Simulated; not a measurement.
# Zn8S4, PBE: a self-consistent calculation at fixed positions

Program: an electronic-structure code (development build), plane waves with its own PAW datasets. The cell is a known structure type with other elements put in, at an estimated volume. It was generated, and needn't be a real material.

## Input

Lengths are in Å, energies in eV and positions fractional. Keys for the starting density, mixing and convergence are left out.

```yaml
crystal:
  lattice:
    - [3.967981, 0.0, 0.0]
    - [0.0, 6.470081, 0.0]
    - [0.0, 0.0, 7.114344]
  atoms:
    - { symbol: Zn, position: [0.8537, 0.11503, 0.451] }
    - { symbol: Zn, position: [0.6463, 0.88497, 0.951] }
    - { symbol: Zn, position: [0.3537, 0.38497, 0.549] }
    - { symbol: Zn, position: [0.1463, 0.61503, 0.049] }
    - { symbol: Zn, position: [0.4745, 0.77441, 0.36152] }
    - { symbol: Zn, position: [0.0255, 0.22559, 0.86152] }
    - { symbol: Zn, position: [0.9745, 0.72559, 0.63848] }
    - { symbol: Zn, position: [0.5255, 0.27441, 0.13848] }
    - { symbol: S, position: [0.1124, 0.99787, 0.15274] }
    - { symbol: S, position: [0.3876, 0.00213, 0.65274] }
    - { symbol: S, position: [0.6124, 0.50213, 0.84726] }
    - { symbol: S, position: [0.8876, 0.49787, 0.34726] }
kpoints:
  mp_grid: { grid: [5, 3, 3], shift: [0.5, 0.0, 0.5] }
magnetization:
  spin_polarized: false
scf:
  occupations: { method: fermi_dirac, width: 0.0494 }
  lower_state_search: "off"
hamiltonian:
  pseudopotentials: { kind: paw }
  xc: pbe
basis:
  ecutwfc: 420
```

## Result

- Free energy: -30158.1183 eV per cell, -2513.1765 eV per atom (its zero depends on the PAW datasets)
- Energy extrapolated to zero smearing: -30158.1093 eV per cell
- Valence electrons: 120
- k-points at the start of the run: 12
- Spin: not polarised

Electrons near each atom are the smooth valence density's integral over a sphere (radii in Å: Zn 1.40, S 1.32). The spheres may overlap, only waves up to 11 Å⁻¹ are summed, and the values aren't ionic charges.

| Atom | Electrons |
|---|---|
| Zn 1 | 11.33 |
| Zn 2 | 11.33 |
| Zn 3 | 11.33 |
| Zn 4 | 11.33 |
| Zn 5 | 11.30 |
| Zn 6 | 11.30 |
| Zn 7 | 11.30 |
| Zn 8 | 11.30 |
| S 9 | 5.41 |
| S 10 | 5.41 |
| S 11 | 5.41 |
| S 12 | 5.41 |

Long-wave Fourier components of the smooth valence density, as its integral over the cell times exp(-iG·r), in electrons:

| h k l | d, Å | Re | Im |
|---|---|---|---|
| 0 1 1 | 4.787 | 0.00 | -0.16 |
| 0 1 -1 | 4.787 | 0.00 | -0.16 |
| 0 0 2 | 3.557 | 19.1 | 0.00 |
| 1 0 1 | 3.465 | 0.00 | 12.7 |
| 1 0 -1 | 3.465 | 0.00 | -12.7 |
| 1 1 0 | 3.382 | 0.00 | 12.4 |
| 1 -1 0 | 3.382 | 0.00 | 12.4 |
| 0 2 0 | 3.235 | -17.3 | 0.00 |
| 0 1 2 | 3.117 | 0.00 | 9.67 |
| 0 1 -2 | 3.117 | 0.00 | -9.67 |
| 1 1 1 | 3.055 | -6.72 | -9.60 |
| 1 1 -1 | 3.055 | -6.72 | 9.60 |
| 1 -1 1 | 3.055 | -6.72 | 9.60 |
| 1 -1 -1 | 3.055 | -6.72 | -9.60 |

This state isn't known to be the ground state.
